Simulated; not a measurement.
# Sb3CuHf2, PBE0: a self-consistent calculation at fixed positions

Program: an electronic-structure code (development build), plane waves with its own PAW datasets. The cell is strained, with displaced atoms. It was generated, and needn't be a real material.

## Input

Lengths are in Å, energies in eV and positions fractional. Keys for the starting density, mixing and convergence are left out.

```yaml
crystal:
  lattice:
    - [3.984532, -0.012568, 0.01511]
    - [-0.012568, 3.949635, 0.039567]
    - [0.033115, 0.086717, 8.611112]
  atoms:
    - { symbol: Sb, position: [0.503107, 0.465796, 0.005205], spin: 0.0 }
    - { symbol: Cu, position: [0.983362, 0.006582, 0.996778], spin: 1.0 }
    - { symbol: Hf, position: [0.992641, 0.516248, 0.734999], spin: 0.0 }
    - { symbol: Hf, position: [0.505329, 0.981652, 0.257016], spin: 0.0 }
    - { symbol: Sb, position: [0.976781, 0.481722, 0.387045], spin: 0.0 }
    - { symbol: Sb, position: [0.48328, 0.034191, 0.621118], spin: 0.0 }
kpoints:
  mp_grid: { grid: [3, 3, 1], shift: [0, 0, 0] }
magnetization:
  spin_polarized: true
scf:
  occupations: { method: methfessel_paxton, width: 0.0182 }
hamiltonian:
  pseudopotentials: { kind: paw }
  xc: pbe0
basis:
  ecutwfc: 420
```

## Result

The hybrid ran on the mesh above. Its free energy and density were then corrected to a 5×5×2 mesh, by adding the change that a PBE run showed between the two meshes.

- Free energy: -57529.1434 eV per cell, -9588.1906 eV per atom (its zero depends on the PAW datasets)
- Valence electrons: 116
- k-points at the start of the run: 5
- Spin: collinear
- Total spin moment of the cell: about 0.0 μB

Electrons near each atom are the smooth valence density's integral over a sphere (radii in Å: Sb 1.40, Cu 1.40, Hf 1.40). The spheres may overlap, only waves up to 11 Å⁻¹ are summed, and the values aren't ionic charges. The spin moments are the program's own, from other spheres that don't overlap.

| Atom | Electrons | Spin moment, μB |
|---|---|---|
| Sb 1 | 13.25 | 0.07 |
| Cu 2 | 18.48 | 0.12 |
| Hf 3 | 23.81 | 0.11 |
| Hf 4 | 23.83 | 0.05 |
| Sb 5 | 13.21 | -0.01 |
| Sb 6 | 13.22 | -0.01 |

Long-wave Fourier components of the smooth valence density, as its integral over the cell times exp(-iG·r), in electrons:

| h k l | d, Å | Re | Im |
|---|---|---|---|
| 0 0 1 | 8.610 | 8.20 | 0.35 |
| 0 0 2 | 4.305 | -11.2 | -2.27 |
| 1 0 0 | 3.984 | 5.12 | 3.97 |
| 0 1 0 | 3.949 | 5.36 | -2.15 |
| 1 0 1 | 3.627 | 5.55 | 26.9 |
| 0 1 1 | 3.617 | 8.13 | -24.7 |
| 1 0 -1 | 3.605 | 2.65 | -24.0 |
| 0 1 -1 | 3.562 | 6.25 | 23.2 |
| 0 1 2 | 2.940 | 4.03 | -17.6 |
| 1 0 2 | 2.935 | 4.68 | 14.1 |
| 1 0 -2 | 2.913 | 8.93 | -13.1 |
| 0 1 -2 | 2.881 | 5.72 | 4.78 |
| 0 0 3 | 2.870 | 39.9 | -0.23 |
| 1 -1 0 | 2.814 | -26.9 | -2.74 |

This state isn't known to be the ground state.
